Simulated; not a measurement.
# S8Te2P2Na2, PBE: a self-consistent calculation at fixed positions

Program: an electronic-structure code (development build), plane waves with its own PAW datasets. The cell is a known structure type with other elements put in, then strained and with its atoms displaced. It was generated, and needn't be a real material.

## Input

Lengths are in Å, energies in eV and positions fractional. Keys for the starting density, mixing and convergence are left out.

```yaml
crystal:
  lattice:
    - [-0.075219, 7.930279, 0.00384]
    - [7.961796, -0.075219, 0.014142]
    - [3.931453, 3.924317, -6.346176]
  atoms:
    - { symbol: S, position: [0.311732, 0.504705, 0.705829] }
    - { symbol: S, position: [0.495255, 0.01371, 0.716533] }
    - { symbol: S, position: [0.011009, 0.792483, 0.703634] }
    - { symbol: S, position: [0.765754, 0.292105, 0.726278] }
    - { symbol: S, position: [0.217641, 0.711433, 0.277927] }
    - { symbol: S, position: [0.011147, 0.20573, 0.272271] }
    - { symbol: S, position: [0.523731, 0.020571, 0.265583] }
    - { symbol: S, position: [0.691478, 0.467751, 0.312391] }
    - { symbol: Te, position: [0.006705, 0.497631, 0.030468] }
    - { symbol: Te, position: [0.529549, 0.031609, 0.988071] }
    - { symbol: P, position: [0.252982, 0.73193, 0.503354] }
    - { symbol: P, position: [0.77178, 0.257344, 0.457215] }
    - { symbol: Na, position: [0.245232, 0.258706, 0.503517] }
    - { symbol: Na, position: [0.72701, 0.767018, 0.51774] }
kpoints:
  mp_grid: { grid: [3, 3, 3], shift: [0.5, 0.0, 0.0] }
magnetization:
  spin_polarized: false
scf:
  occupations: { method: gaussian, width: 0.0954 }
  lower_state_search: "off"
hamiltonian:
  pseudopotentials: { kind: paw }
  xc: pbe
basis:
  ecutwfc: 420
```

## Result

- Free energy: -25660.3285 eV per cell, -1832.8806 eV per atom (its zero depends on the PAW datasets)
- Energy extrapolated to zero smearing: -25660.3270 eV per cell
- Valence electrons: 108
- k-points at the start of the run: 14
- Spin: not polarised

Electrons near each atom are the smooth valence density's integral over a sphere (radii in Å: S 1.32, Te 1.40, P 1.39, Na 1.40). The spheres may overlap, only waves up to 11 Å⁻¹ are summed, and the values aren't ionic charges.

| Atom | Electrons |
|---|---|
| S 1 | 5.38 |
| S 2 | 5.36 |
| S 3 | 5.34 |
| S 4 | 5.55 |
| S 5 | 5.36 |
| S 6 | 5.59 |
| S 7 | 5.41 |
| S 8 | 5.66 |
| Te 9 | 14.29 |
| Te 10 | 14.56 |
| P 11 | 5.03 |
| P 12 | 5.49 |
| Na 13 | 8.09 |
| Na 14 | 8.10 |

Long-wave Fourier components of the smooth valence density, as its integral over the cell times exp(-iG·r), in electrons:

| h k l | d, Å | Re | Im |
|---|---|---|---|
| 0 1 0 | 6.758 | -0.17 | -4.91 |
| 0 1 1 | 6.736 | -1.07 | -0.15 |
| 1 0 0 | 6.731 | -2.48 | 1.84 |
| 1 0 1 | 6.724 | 0.79 | -2.75 |
| 0 0 1 | 6.355 | -4.90 | -1.33 |
| 1 -1 0 | 5.672 | -32.6 | 2.51 |
| 1 1 1 | 5.566 | -30.9 | 4.80 |
| 1 -1 1 | 4.236 | -29.4 | 2.05 |
| 1 -1 -1 | 4.228 | -32.6 | -4.62 |
| 1 1 0 | 4.194 | -26.7 | 6.19 |
| 1 1 2 | 4.180 | -29.5 | 9.80 |
| 0 2 1 | 3.980 | 34.0 | -7.71 |
| 2 0 1 | 3.965 | 33.3 | -4.45 |
| 0 1 -1 | 3.746 | 2.99 | -5.11 |

This state isn't known to be the ground state.
